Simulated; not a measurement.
# Pt4Sm2, PBE: a self-consistent calculation at fixed positions

Program: an electronic-structure code (development build), plane waves with its own PAW datasets. The cell is a known structure type with other elements put in, at an estimated volume. It was generated, and needn't be a real material.

## Input

Lengths are in Å, energies in eV and positions fractional. Keys for the starting density, mixing and convergence are left out.

```yaml
crystal:
  lattice:
    - [0.0, 3.860656, 3.860656]
    - [3.860656, 0.0, 3.860656]
    - [3.860656, 3.860656, 0.0]
  atoms:
    - { symbol: Pt, position: [0.625, 0.625, 0.625] }
    - { symbol: Pt, position: [0.125, 0.625, 0.625] }
    - { symbol: Pt, position: [0.625, 0.625, 0.125] }
    - { symbol: Pt, position: [0.625, 0.125, 0.625] }
    - { symbol: Sm, position: [0.0, 0.0, 0.0] }
    - { symbol: Sm, position: [0.25, 0.25, 0.25] }
kpoints:
  mp_grid: { grid: [4, 4, 4], shift: [0.0, 0.0, 0.0] }
magnetization:
  spin_polarized: false
scf:
  occupations: { method: tetrahedron }
  lower_state_search: "off"
hamiltonian:
  pseudopotentials: { kind: paw }
  xc: pbe
basis:
  ecutwfc: 420
```

## Result

- Free energy: -66577.8108 eV per cell, -11096.3018 eV per atom (its zero depends on the PAW datasets)
- Valence electrons: 104
- k-points at the start of the run: 8
- Spin: not polarised

Electrons near each atom are the smooth valence density's integral over a sphere (radii in Å: Pt 1.40, Sm 1.40). The spheres may overlap, only waves up to 11 Å⁻¹ are summed, and the values aren't ionic charges.

| Atom | Electrons |
|---|---|
| Pt 1 | 17.07 |
| Pt 2 | 17.07 |
| Pt 3 | 17.07 |
| Pt 4 | 17.07 |
| Sm 5 | 13.75 |
| Sm 6 | 13.75 |

Long-wave Fourier components of the smooth valence density, as its integral over the cell times exp(-iG·r), in electrons:

| h k l | d, Å | Re | Im |
|---|---|---|---|
| 0 1 0 | 4.458 | -8.37 | 8.37 |
| 1 0 0 | 4.458 | -8.37 | 8.37 |
| 0 0 1 | 4.458 | -8.37 | 8.37 |
| 1 1 1 | 4.458 | -8.37 | -8.37 |
| 1 -1 0 | 2.730 | 15.6 | 0.00 |
| 0 1 -1 | 2.730 | 15.6 | 0.00 |
| 1 0 -1 | 2.730 | 15.6 | 0.00 |
| 1 2 1 | 2.730 | 15.6 | 0.00 |
| 2 1 1 | 2.730 | 15.6 | 0.00 |
| 1 1 2 | 2.730 | 15.6 | 0.00 |
| 0 2 1 | 2.328 | 17.9 | 17.9 |
| 1 1 -1 | 2.328 | 17.9 | -17.9 |
| 1 2 0 | 2.328 | 17.9 | 17.9 |
| 1 -1 1 | 2.328 | 17.9 | -17.9 |

A later search on this cell and these settings reached a state 1.3 meV per atom lower, so the state above isn't the ground state.
